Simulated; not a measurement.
# RhF3, a composed functional: a self-consistent calculation at fixed positions

Program: an electronic-structure code (development build), plane waves with its own PAW datasets. The system is an isolated atom, molecule or cluster in a periodic box.

## Input

Lengths are in Å, energies in eV and positions fractional. Keys for the starting density, mixing and convergence are left out.

```yaml
crystal:
  lattice:
    - [12.222086, 0.0, 0.0]
    - [0.0, 11.676321, 0.0]
    - [0.0, 0.0, 13.000483]
  atoms:
    - { symbol: Rh, position: [0.515053424, 0.429970247, 0.482006823], spin: 1 }
    - { symbol: F, position: [0.410770355, 0.438696189, 0.386175689] }
    - { symbol: F, position: [0.441744951, 0.435416559, 0.613824311] }
    - { symbol: F, position: [0.589229645, 0.570029753, 0.474516589] }
kpoints:
  mp_grid: { grid: [1, 1, 1], shift: [0.0, 0.0, 0.0] }
magnetization:
  spin_polarized: true
scf:
  occupations: { method: fermi_dirac }
hamiltonian:
  pseudopotentials: { kind: paw }
  xc:
    exchange: { pbe: { weight: 1.0, kappa: 1.275, mu: 0.2395 } }
    correlation: pbesol
basis:
  ecutwfc: 420
```

## Result

- Free energy: -8868.1690 eV per cell, -2217.0423 eV per atom (its zero depends on the PAW datasets)
- Energy extrapolated to zero smearing: -8868.1583 eV per cell
- Valence electrons: 38
- k-points at the start of the run: 1
- Spin: collinear, with every site's spin moment under 0.01 μB

Electrons near each atom are the smooth valence density's integral over a sphere (radii in Å: Rh 1.40, F 0.96). The spheres may overlap, only waves up to 11 Å⁻¹ are summed, and the values aren't ionic charges.

| Atom | Electrons |
|---|---|
| Rh 1 | 16.49 |
| F 2 | 6.69 |
| F 3 | 6.60 |
| F 4 | 6.63 |

Long-wave Fourier components of the smooth valence density, as its integral over the cell times exp(-iG·r), in electrons:

| h k l | d, Å | Re | Im |
|---|---|---|---|
| 0 0 1 | 13.001 | -33.5 | -2.89 |
| 1 0 0 | 12.222 | -34.4 | -1.05 |
| 0 1 0 | 11.676 | -33.8 | -9.13 |
| 1 0 1 | 8.905 | 30.5 | 1.82 |
| 1 0 -1 | 8.905 | 30.5 | -2.66 |
| 0 1 1 | 8.687 | 29.6 | 10.2 |
| 0 1 -1 | 8.687 | 29.9 | 5.02 |
| 1 1 0 | 8.443 | 27.2 | 9.81 |
| 1 -1 0 | 8.443 | 33.9 | -7.66 |
| 1 1 1 | 7.081 | -24.2 | -8.68 |
| 1 1 -1 | 7.081 | -24.5 | -5.56 |
| 1 -1 1 | 7.081 | -29.7 | 5.20 |
| 1 -1 -1 | 7.081 | -29.7 | 10.1 |
| 0 0 2 | 6.500 | 22.7 | 5.39 |

This state isn't known to be the ground state.
